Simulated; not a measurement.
# O2S2Pr2Ag2, a composed functional: a self-consistent calculation at fixed positions

Program: an electronic-structure code (development build), plane waves with its own PAW datasets. The cell is a known structure type with other elements put in, then strained and with its atoms displaced. It was generated, and needn't be a real material.

## Input

Lengths are in Å, energies in eV and positions fractional. Keys for the starting density, mixing and convergence are left out.

```yaml
crystal:
  lattice:
    - [4.147325, 0.031419, -0.059674]
    - [0.031419, 3.938035, 0.013676]
    - [-0.127765, 0.029282, 8.364433]
  atoms:
    - { symbol: O, position: [0.696359, 0.250064, 0.999565] }
    - { symbol: O, position: [0.281873, 0.824241, 0.002267] }
    - { symbol: S, position: [0.256943, 0.290078, 0.661124] }
    - { symbol: S, position: [0.726507, 0.804349, 0.330303] }
    - { symbol: Pr, position: [0.266442, 0.204378, 0.163365] }
    - { symbol: Pr, position: [0.834693, 0.700946, 0.868618] }
    - { symbol: Ag, position: [0.79217, 0.25077, 0.489949] }
    - { symbol: Ag, position: [0.243704, 0.795875, 0.511767] }
kpoints:
  mp_grid: { grid: [4, 5, 2], shift: [0.0, 0.0, 0.0] }
magnetization:
  spin_polarized: false
scf:
  occupations: { method: fermi_dirac, width: 0.0555 }
  lower_state_search: "off"
hamiltonian:
  pseudopotentials: { kind: paw }
  xc: { exchange: { pbe: 0.69, rpw86: 0.31 }, correlation: pbe }
basis:
  ecutwfc: 420
```

## Result

- Free energy: -32072.3795 eV per cell, -4009.0474 eV per atom (its zero depends on the PAW datasets)
- Energy extrapolated to zero smearing: -32072.1933 eV per cell
- Valence electrons: 88
- k-points at the start of the run: 22
- Spin: not polarised

Electrons near each atom are the smooth valence density's integral over a sphere (radii in Å: O 0.95, S 1.32, Pr 1.40, Ag 1.40). The spheres may overlap, only waves up to 11 Å⁻¹ are summed, and the values aren't ionic charges.

| Atom | Electrons |
|---|---|
| O 1 | 5.69 |
| O 2 | 5.75 |
| S 3 | 5.62 |
| S 4 | 5.62 |
| Pr 5 | 10.65 |
| Pr 6 | 10.54 |
| Ag 7 | 18.49 |
| Ag 8 | 18.47 |

Long-wave Fourier components of the smooth valence density, as its integral over the cell times exp(-iG·r), in electrons:

| h k l | d, Å | Re | Im |
|---|---|---|---|
| 0 0 1 | 8.362 | -15.9 | -1.41 |
| 0 0 2 | 4.181 | 32.3 | 0.25 |
| 1 0 0 | 4.146 | 4.28 | -1.84 |
| 0 1 0 | 3.938 | 6.64 | -1.36 |
| 1 0 -1 | 3.759 | -1.78 | -2.55 |
| 1 0 1 | 3.671 | -7.27 | 4.47 |
| 0 1 1 | 3.572 | -8.96 | -3.49 |
| 0 1 -1 | 3.552 | 4.50 | 5.98 |
| 1 0 -2 | 2.989 | 19.5 | -2.04 |
| 1 0 2 | 2.901 | -15.5 | 4.72 |
| 1 1 0 | 2.878 | 16.2 | -6.16 |
| 0 1 2 | 2.877 | -5.55 | -1.50 |
| 0 1 -2 | 2.856 | 14.7 | 3.01 |
| 1 -1 0 | 2.833 | -18.8 | -7.58 |

This state isn't known to be the ground state.
